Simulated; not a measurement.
# SeTm, LDA: a self-consistent calculation at fixed positions

Program: an electronic-structure code (development build), plane waves with its own PAW datasets. The cell matches entry 1538049 of the Crystallography Open Database, at 1.011 times its volume per atom.

## Input

Lengths are in Å, energies in eV and positions fractional. Keys for the starting density, mixing and convergence are left out.

```yaml
crystal:
  lattice:
    - [0.0, 2.86343612, 2.86343612]
    - [2.86343612, 0.0, 2.86343612]
    - [2.86343612, 2.86343612, 0.0]
  atoms:
    - { symbol: Se, position: [0.0, 0.0, 0.0] }
    - { symbol: Tm, position: [0.5, 0.5, 0.5] }
kpoints:
  mp_grid: { grid: [5, 5, 5], shift: [0.0, 0.0, 0.0] }
magnetization:
  spin_polarized: false
scf:
  occupations: { method: fermi_dirac }
  lower_state_search: "off"
hamiltonian:
  pseudopotentials: { kind: paw }
  xc: lda
basis:
  ecutwfc: 420
```

## Result

- Free energy: -18069.6050 eV per cell, -9034.8025 eV per atom (its zero depends on the PAW datasets)
- Energy extrapolated to zero smearing: -18069.4291 eV per cell
- Valence electrons: 39
- k-points at the start of the run: 10
- Spin: not polarised

Electrons near each atom are the smooth valence density's integral over a sphere (radii in Å: Se 1.40, Tm 1.40). The spheres may overlap, only waves up to 11 Å⁻¹ are summed, and the values aren't ionic charges.

| Atom | Electrons |
|---|---|
| Se 1 | 15.16 |
| Tm 2 | 20.93 |

Long-wave Fourier components of the smooth valence density, as its integral over the cell times exp(-iG·r), in electrons:

| h k l | d, Å | Re | Im |
|---|---|---|---|
| 0 0 1 | 3.306 | -5.05 | 0.00 |
| 0 1 0 | 3.306 | -5.05 | 0.00 |
| 1 0 0 | 3.306 | -5.05 | 0.00 |
| 1 1 1 | 3.306 | -5.05 | 0.00 |
| 0 1 1 | 2.863 | 26.0 | 0.00 |
| 1 0 1 | 2.863 | 26.0 | 0.00 |
| 1 1 0 | 2.863 | 26.0 | 0.00 |
| 0 1 -1 | 2.025 | 19.7 | 0.00 |
| 1 0 -1 | 2.025 | 19.7 | 0.00 |
| 1 1 2 | 2.025 | 19.7 | 0.00 |
| 1 2 1 | 2.025 | 19.7 | 0.00 |
| 1 -1 0 | 2.025 | 19.7 | 0.00 |
| 2 1 1 | 2.025 | 19.7 | 0.00 |
| 1 1 -1 | 1.727 | -3.33 | 0.00 |

This state isn't known to be the ground state.
